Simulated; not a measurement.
# Te16Au4Ag4Br, r2SCAN: a self-consistent calculation at fixed positions

Program: an electronic-structure code (development build), plane waves with its own PAW datasets. The cell is a crystal's, with a point defect. It was generated, and needn't be a real material.

## Input

Lengths are in Å, energies in eV and positions fractional. Keys for the starting density, mixing and convergence are left out.

```yaml
crystal:
  lattice:
    - [-3.027937, 4.839387, 8.534416]
    - [0.157306, 9.245682, 0.292791]
    - [-9.216742, -0.156956, -0.065049]
  atoms:
    - { symbol: Te, position: [0.990651, 0.016895, 0.697766] }
    - { symbol: Te, position: [0.987582, 0.529978, 0.710011] }
    - { symbol: Te, position: [0.471442, 0.277058, 0.822215] }
    - { symbol: Te, position: [0.51682, 0.750729, 0.789286] }
    - { symbol: Te, position: [0.006198, 0.494669, 0.280829] }
    - { symbol: Te, position: [0.009198, 0.993609, 0.28726] }
    - { symbol: Te, position: [0.490141, 0.236848, 0.198335] }
    - { symbol: Te, position: [0.509744, 0.715286, 0.190541] }
    - { symbol: Au, position: [0.007684, 0.999385, 0.980666] }
    - { symbol: Au, position: [0.014528, 0.48934, 0.002302] }
    - { symbol: Au, position: [0.512229, 0.233233, 0.497022] }
    - { symbol: Au, position: [0.506304, 0.77048, 0.494574] }
    - { symbol: Ag, position: [0.242378, 0.090599, 0.24043] }
    - { symbol: Ag, position: [0.263651, 0.595021, 0.234532] }
    - { symbol: Ag, position: [0.73985, 0.403597, 0.75586] }
    - { symbol: Ag, position: [0.757362, 0.910558, 0.777258] }
    - { symbol: Te, position: [0.231391, 0.093136, 0.976002] }
    - { symbol: Te, position: [0.235616, 0.612663, 0.956638] }
    - { symbol: Te, position: [0.257486, 0.089264, 0.540288] }
    - { symbol: Te, position: [0.255568, 0.591786, 0.548018] }
    - { symbol: Te, position: [0.766177, 0.40922, 0.040765] }
    - { symbol: Te, position: [0.765689, 0.903293, 0.047757] }
    - { symbol: Te, position: [0.738195, 0.406163, 0.455232] }
    - { symbol: Te, position: [0.72758, 0.913511, 0.462866] }
    - { symbol: Br, position: [0.530187, 0.97117, 0.306848] }
kpoints:
  mp_grid: { grid: [2, 3, 2], shift: [0.0, 0.5, 0.0] }
magnetization:
  spin_polarized: false
scf:
  occupations: { method: fermi_dirac }
  lower_state_search: "off"
hamiltonian:
  pseudopotentials: { kind: paw }
  xc: r2scan
basis:
  ecutwfc: 500
```

## Result

- Free energy: -197773.7221 eV per cell, -7910.9489 eV per atom (its zero depends on the PAW datasets)
- Energy extrapolated to zero smearing: -197773.5271 eV per cell
- Valence electrons: 415
- k-points at the start of the run: 8
- Spin: not polarised

Electrons near each atom are the smooth valence density's integral over a sphere (radii in Å: Te 1.40, Au 1.40, Ag 1.40, Br 1.40). The spheres may overlap, only waves up to 11 Å⁻¹ are summed, and the values aren't ionic charges.

| Atom | Electrons |
|---|---|
| Te 1 | 14.01 |
| Te 2 | 13.96 |
| Te 3 | 14.01 |
| Te 4 | 13.99 |
| Te 5 | 14.02 |
| Te 6 | 13.97 |
| Te 7 | 14.08 |
| Te 8 | 14.11 |
| Au 9 | 17.82 |
| Au 10 | 17.85 |
| Au 11 | 17.84 |
| Au 12 | 17.89 |
| Ag 13 | 18.17 |
| Ag 14 | 18.02 |
| Ag 15 | 18.02 |
| Ag 16 | 18.06 |
| Te 17 | 14.06 |
| Te 18 | 14.02 |
| Te 19 | 14.07 |
| Te 20 | 13.93 |
| Te 21 | 14.06 |
| Te 22 | 14.13 |
| Te 23 | 13.93 |
| Te 24 | 14.08 |
| Br 25 | 6.51 |

Long-wave Fourier components of the smooth valence density, as its integral over the cell times exp(-iG·r), in electrons:

| h k l | d, Å | Re | Im |
|---|---|---|---|
| 0 0 1 | 8.656 | 9.97 | -6.99 |
| 1 0 0 | 8.397 | -5.10 | 0.14 |
| 1 1 0 | 8.313 | -5.27 | -0.92 |
| 0 1 0 | 7.879 | 7.85 | 2.35 |
| 1 0 1 | 7.431 | 5.20 | 3.20 |
| 0 1 -1 | 6.538 | -5.63 | 4.76 |
| 1 1 1 | 6.395 | -0.39 | 9.78 |
| 1 1 -1 | 5.663 | 8.59 | -4.91 |
| 0 1 1 | 5.307 | -9.24 | -4.77 |
| 1 0 -1 | 5.202 | 83.4 | -12.2 |
| 2 1 0 | 4.927 | 8.68 | -4.16 |
| 2 1 1 | 4.893 | -15.0 | -0.87 |
| 1 -1 1 | 4.769 | 10.7 | 6.37 |
| 1 -1 0 | 4.657 | 0.78 | 1.81 |

This state isn't known to be the ground state.
